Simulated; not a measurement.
# Cr4Ga2O8, a composed functional: a self-consistent calculation at fixed positions

Program: an electronic-structure code (development build), plane waves with its own PAW datasets. The cell is a known structure type with other elements put in, at an estimated volume. It was generated, and needn't be a real material.

## Input

Lengths are in Å, energies in eV and positions fractional. Keys for the starting density, mixing and convergence are left out.

```yaml
crystal:
  lattice:
    - [-3.47199592, 3.47199592, 3.20283506]
    - [3.47199592, -3.47199592, 3.20283506]
    - [3.47199592, 3.47199592, -3.20283506]
  atoms:
    - { symbol: Cr, position: [0.375, 0.282, 0.407] }
    - { symbol: Cr, position: [0.718, 0.125, 0.093] }
    - { symbol: Cr, position: [0.875, 0.968, 0.593] }
    - { symbol: Cr, position: [0.032, 0.625, 0.907] }
    - { symbol: Ga, position: [0.5, 0.5, 0.0] }
    - { symbol: Ga, position: [0.25, 0.75, 0.5] }
    - { symbol: O, position: [0.6266, 0.4455, 0.7969] }
    - { symbol: O, position: [0.5545, 0.3514, 0.1811] }
    - { symbol: O, position: [0.6486, 0.8297, 0.2031] }
    - { symbol: O, position: [0.1703, 0.3734, 0.8189] }
    - { symbol: O, position: [0.1234, 0.4203, 0.3189] }
    - { symbol: O, position: [0.1955, 0.8766, 0.2969] }
    - { symbol: O, position: [0.1014, 0.8045, 0.6811] }
    - { symbol: O, position: [0.5797, 0.8986, 0.7031] }
kpoints:
  mp_grid: { grid: [4, 4, 4], shift: [0.5, 0.5, 0.5] }
magnetization:
  spin_polarized: false
scf:
  occupations: { method: fermi_dirac, width: 0.0523 }
  lower_state_search: "off"
hamiltonian:
  pseudopotentials: { kind: paw }
  xc: { exchange: rpbe, correlation: none }
basis:
  ecutwfc: 420
```

## Result

- Free energy: -25386.4105 eV per cell, -1813.3150 eV per atom (its zero depends on the PAW datasets)
- Energy extrapolated to zero smearing: -25386.3257 eV per cell
- Valence electrons: 130
- k-points at the start of the run: 11
- Spin: not polarised

Electrons near each atom are the smooth valence density's integral over a sphere (radii in Å: Cr 1.40, Ga 1.40, O 0.95). The spheres may overlap, only waves up to 11 Å⁻¹ are summed, and the values aren't ionic charges.

| Atom | Electrons |
|---|---|
| Cr 1 | 13.77 |
| Cr 2 | 13.77 |
| Cr 3 | 13.77 |
| Cr 4 | 13.77 |
| Ga 5 | 16.74 |
| Ga 6 | 16.74 |
| O 7 | 5.95 |
| O 8 | 5.95 |
| O 9 | 5.95 |
| O 10 | 5.95 |
| O 11 | 5.95 |
| O 12 | 5.95 |
| O 13 | 5.95 |
| O 14 | 5.95 |

Long-wave Fourier components of the smooth valence density, as its integral over the cell times exp(-iG·r), in electrons:

| h k l | d, Å | Re | Im |
|---|---|---|---|
| 0 1 0 | 4.708 | -5.99 | 5.99 |
| 0 1 -1 | 4.708 | -5.99 | -5.99 |
| 1 0 0 | 4.708 | -5.99 | -5.99 |
| 1 0 -1 | 4.708 | -5.99 | 5.99 |
| 1 -1 -1 | 3.472 | -4.12 | 0.00 |
| 1 -1 1 | 3.472 | -4.12 | 0.00 |
| 0 1 1 | 2.794 | -31.5 | -9.86 |
| 0 1 -2 | 2.794 | -9.86 | 31.5 |
| 1 0 1 | 2.794 | -9.86 | 31.5 |
| 1 0 -2 | 2.794 | -31.5 | -9.86 |
| 1 -2 0 | 2.794 | -9.86 | 31.5 |
| 1 -2 1 | 2.794 | -31.5 | -9.86 |
| 2 -1 0 | 2.794 | -31.5 | 9.86 |
| 2 -1 -1 | 2.794 | -9.86 | -31.5 |

This state isn't known to be the ground state.
